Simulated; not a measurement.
# Ti3O4F3P, PBE: a self-consistent calculation at fixed positions

Program: an electronic-structure code (development build), plane waves with its own PAW datasets. The cell is a known structure type with other elements put in, at an estimated volume. It was generated, and needn't be a real material.

## Input

Lengths are in Å, energies in eV and positions fractional. Keys for the starting density, mixing and convergence are left out.

```yaml
crystal:
  lattice:
    - [5.503005, 3.177158, 1.449539]
    - [-5.503005, 3.177158, 1.449539]
    - [0.0, -6.354324, 1.449539]
  atoms:
    - { symbol: Ti, position: [0.6333, 0.6295, 0.2732] }
    - { symbol: Ti, position: [0.2732, 0.6333, 0.6295] }
    - { symbol: Ti, position: [0.6295, 0.2732, 0.6333] }
    - { symbol: O, position: [0.183, 0.181, 0.978] }
    - { symbol: O, position: [0.978, 0.183, 0.181] }
    - { symbol: O, position: [0.181, 0.978, 0.183] }
    - { symbol: F, position: [0.363, 0.488, 0.824] }
    - { symbol: F, position: [0.824, 0.363, 0.488] }
    - { symbol: F, position: [0.488, 0.824, 0.363] }
    - { symbol: O, position: [0.648, 0.648, 0.648] }
    - { symbol: P, position: [0.0, 0.0, 0.0] }
kpoints:
  mp_grid: { grid: [5, 5, 5], shift: [0.5, 0.5, 0.5] }
magnetization:
  spin_polarized: false
scf:
  occupations: { method: fermi_dirac, width: 0.0303 }
  lower_state_search: "off"
hamiltonian:
  pseudopotentials: { kind: paw }
  xc: pbe
basis:
  ecutwfc: 420
```

## Result

- Free energy: -12950.6678 eV per cell, -1177.3334 eV per atom (its zero depends on the PAW datasets)
- Energy extrapolated to zero smearing: -12950.6367 eV per cell
- Valence electrons: 86
- k-points at the start of the run: 23
- Spin: not polarised

Electrons near each atom are the smooth valence density's integral over a sphere (radii in Å: Ti 1.40, O 0.95, F 0.96, P 1.39). The spheres may overlap, only waves up to 11 Å⁻¹ are summed, and the values aren't ionic charges.

| Atom | Electrons |
|---|---|
| Ti 1 | 10.94 |
| Ti 2 | 10.94 |
| Ti 3 | 10.94 |
| O 4 | 6.12 |
| O 5 | 6.12 |
| O 6 | 6.12 |
| F 7 | 6.73 |
| F 8 | 6.73 |
| F 9 | 6.73 |
| O 10 | 5.94 |
| P 11 | 12.59 |

Long-wave Fourier components of the smooth valence density, as its integral over the cell times exp(-iG·r), in electrons:

| h k l | d, Å | Re | Im |
|---|---|---|---|
| 0 1 -1 | 5.503 | 10.0 | 8.02 |
| 1 0 -1 | 5.503 | 10.0 | -8.02 |
| 1 -1 0 | 5.503 | 10.0 | 8.02 |
| 0 0 1 | 3.956 | -11.5 | -0.14 |
| 0 1 0 | 3.956 | -11.5 | -0.14 |
| 1 0 0 | 3.956 | -11.5 | -0.14 |
| 1 1 -1 | 3.212 | 19.5 | -6.36 |
| 1 -1 1 | 3.212 | 19.5 | -6.36 |
| 1 -1 -1 | 3.212 | 19.5 | 6.36 |
| 1 1 -2 | 3.177 | -7.48 | 17.6 |
| 1 -2 1 | 3.177 | -7.48 | 17.6 |
| 2 -1 -1 | 3.177 | -7.48 | -17.6 |
| 0 2 -1 | 2.774 | 8.42 | -4.58 |
| 1 -2 0 | 2.774 | 8.86 | -11.7 |

This state isn't known to be the ground state.
